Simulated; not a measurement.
# Na2MgC2O6, r2SCAN: a self-consistent calculation at fixed positions

Program: an electronic-structure code (development build), plane waves with its own PAW datasets. The cell is disordered. It was generated, and needn't be a real material.

## Input

Lengths are in Å, energies in eV and positions fractional. Keys for the starting density, mixing and convergence are left out.

```yaml
crystal:
  lattice:
    - [4.195821, -0.862175, -0.609118]
    - [0.318206, 5.39514, -0.18052]
    - [0.31781, 0.022603, 5.460564]
  atoms:
    - { symbol: Na, position: [0.879985, 0.26799, 0.084579] }
    - { symbol: Na, position: [0.46133, 0.600452, 0.380373] }
    - { symbol: Mg, position: [0.113805, 0.797548, 0.976227] }
    - { symbol: C, position: [0.124864, 0.414331, 0.702667] }
    - { symbol: C, position: [0.756882, 0.251011, 0.51872] }
    - { symbol: O, position: [0.924181, 0.909132, 0.335918] }
    - { symbol: O, position: [0.000721, 0.706269, 0.570841] }
    - { symbol: O, position: [0.467364, 0.246792, 0.743236] }
    - { symbol: O, position: [0.119262, 0.041901, 0.644014] }
    - { symbol: O, position: [0.746085, 0.524241, 0.755501] }
    - { symbol: O, position: [0.711814, 0.953639, 0.676271] }
kpoints:
  mp_grid: { grid: [4, 4, 4], shift: [0.0, 0.5, 0.0] }
magnetization:
  spin_polarized: false
scf:
  occupations: { method: gaussian, width: 0.0776 }
  lower_state_search: "off"
hamiltonian:
  pseudopotentials: { kind: paw }
  xc: r2scan
basis:
  ecutwfc: 500
```

## Result

- Free energy: -8789.6703 eV per cell, -799.0609 eV per atom (its zero depends on the PAW datasets)
- Energy extrapolated to zero smearing: -8789.6596 eV per cell
- Valence electrons: 72
- k-points at the start of the run: 32
- Spin: not polarised

Electrons near each atom are the smooth valence density's integral over a sphere (radii in Å: Na 1.40, Mg 1.40, C 1.06, O 0.95). The spheres may overlap, only waves up to 11 Å⁻¹ are summed, and the values aren't ionic charges.

| Atom | Electrons |
|---|---|
| Na 1 | 8.39 |
| Na 2 | 8.38 |
| Mg 3 | 8.87 |
| C 4 | 3.41 |
| C 5 | 3.30 |
| O 6 | 5.50 |
| O 7 | 5.49 |
| O 8 | 5.51 |
| O 9 | 5.46 |
| O 10 | 5.56 |
| O 11 | 5.46 |

Long-wave Fourier components of the smooth valence density, as the integral over the cell of the density times exp(-iG·r), in electrons:

| h k l | d, Å | Re | Im |
|---|---|---|---|
| 0 0 1 | 5.446 | -8.35 | 13.1 |
| 0 1 0 | 5.353 | 0.77 | 3.83 |
| 1 0 0 | 4.269 | 13.5 | 7.01 |
| 0 1 -1 | 3.892 | -3.61 | -5.57 |
| 0 1 1 | 3.747 | 4.24 | -2.89 |
| 1 -1 0 | 3.591 | 2.63 | -6.08 |
| 1 0 -1 | 3.516 | 6.50 | -2.18 |
| 1 0 1 | 3.223 | 6.84 | -2.30 |
| 1 1 0 | 3.131 | 15.9 | 4.45 |
| 1 -1 -1 | 3.069 | -23.8 | -2.74 |
| 1 -1 1 | 2.932 | 0.48 | -4.82 |
| 1 1 -1 | 2.823 | 7.11 | 6.76 |
| 0 0 2 | 2.723 | -0.72 | -4.77 |
| 0 2 0 | 2.676 | -5.79 | 1.29 |

This state isn't known to be the ground state.
